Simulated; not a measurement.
# O2NiNa, LDA with spin-orbit coupling: a self-consistent calculation at fixed positions

Program: an electronic-structure code (development build), plane waves with its own PAW datasets. The cell matches entry 4124638 of the Crystallography Open Database, at 0.999 times its volume per atom.

## Input

Lengths are in Å, energies in eV and positions fractional. Keys for the starting density, mixing and convergence are left out.

```yaml
crystal:
  lattice:
    - [0.0, 2.858733, 0.0]
    - [2.663819, -1.429367, 0.0]
    - [-0.707027, 1.429367, -5.23368]
  atoms:
    - { symbol: O, position: [0.278, 0.761, 0.205] }
    - { symbol: O, position: [0.722, 0.239, 0.795] }
    - { symbol: Ni, position: [0.0, 0.0, 0.0], spin: 2, spin_axis: [0.0, 1.0, 0.0] }
    - { symbol: Na, position: [0.5, 0.5, 0.5] }
kpoints:
  mp_grid: { grid: [7, 7, 4], shift: [0.5, 0.5, 0.0] }
magnetization:
  noncollinear: true
  spin_orbit: true
scf:
  occupations: { method: fermi_dirac }
hamiltonian:
  pseudopotentials: { kind: paw_fr }
  xc: lda
basis:
  ecutwfc: 420
```

## Result

- Free energy: -8350.3290 eV per cell, -2087.5822 eV per atom (its zero depends on the PAW datasets)
- Energy extrapolated to zero smearing: -8350.3014 eV per cell
- Valence electrons: 39
- k-points at the start of the run: 99
- Spin: spinor wavefunctions
- Total spin moment of the cell: about (0.0, 1.0, 0.0) μB

Electrons near each atom are the smooth valence density's integral over a sphere (radii in Å: O 0.95, Ni 1.38, Na 1.40). The spheres may overlap, only waves up to 11 Å⁻¹ are summed, and the values aren't ionic charges. The spin moments are the program's own, under a smooth weight round each atom that overlaps its neighbours', so an atom can show some of a neighbour's spin and they needn't add up to the total.

| Atom | Electrons | Spin moment (x, y, z), μB |
|---|---|---|
| O 1 | 5.60 | 0.00, 0.19, 0.00 |
| O 2 | 5.60 | 0.00, 0.19, 0.00 |
| Ni 3 | 18.14 | 0.00, 0.69, 0.00 |
| Na 4 | 8.67 | 0.00, 0.02, 0.00 |

Long-wave Fourier components of the smooth valence density, as its integral over the cell times exp(-iG·r), in electrons:

| h k l | d, Å | Re | Im |
|---|---|---|---|
| 0 0 1 | 5.234 | 11.2 | 0.00 |
| 0 1 0 | 2.640 | 6.85 | 0.00 |
| 0 0 2 | 2.617 | 12.0 | 0.00 |
| 0 1 -1 | 2.495 | 11.1 | 0.00 |
| 1 0 0 | 2.481 | 4.74 | 0.00 |
| 1 -1 1 | 2.481 | 4.74 | 0.00 |
| 1 0 1 | 2.410 | 10.6 | 0.00 |
| 1 -1 0 | 2.410 | 10.6 | 0.00 |
| 0 1 1 | 2.240 | 23.8 | 0.00 |
| 1 0 -1 | 2.104 | 22.1 | 0.00 |
| 1 -1 2 | 2.104 | 22.1 | 0.00 |
| 0 1 -2 | 1.997 | 1.67 | 0.00 |
| 1 0 2 | 1.981 | 2.90 | 0.00 |
| 1 -1 -1 | 1.981 | 2.90 | 0.00 |

This state isn't known to be the ground state.
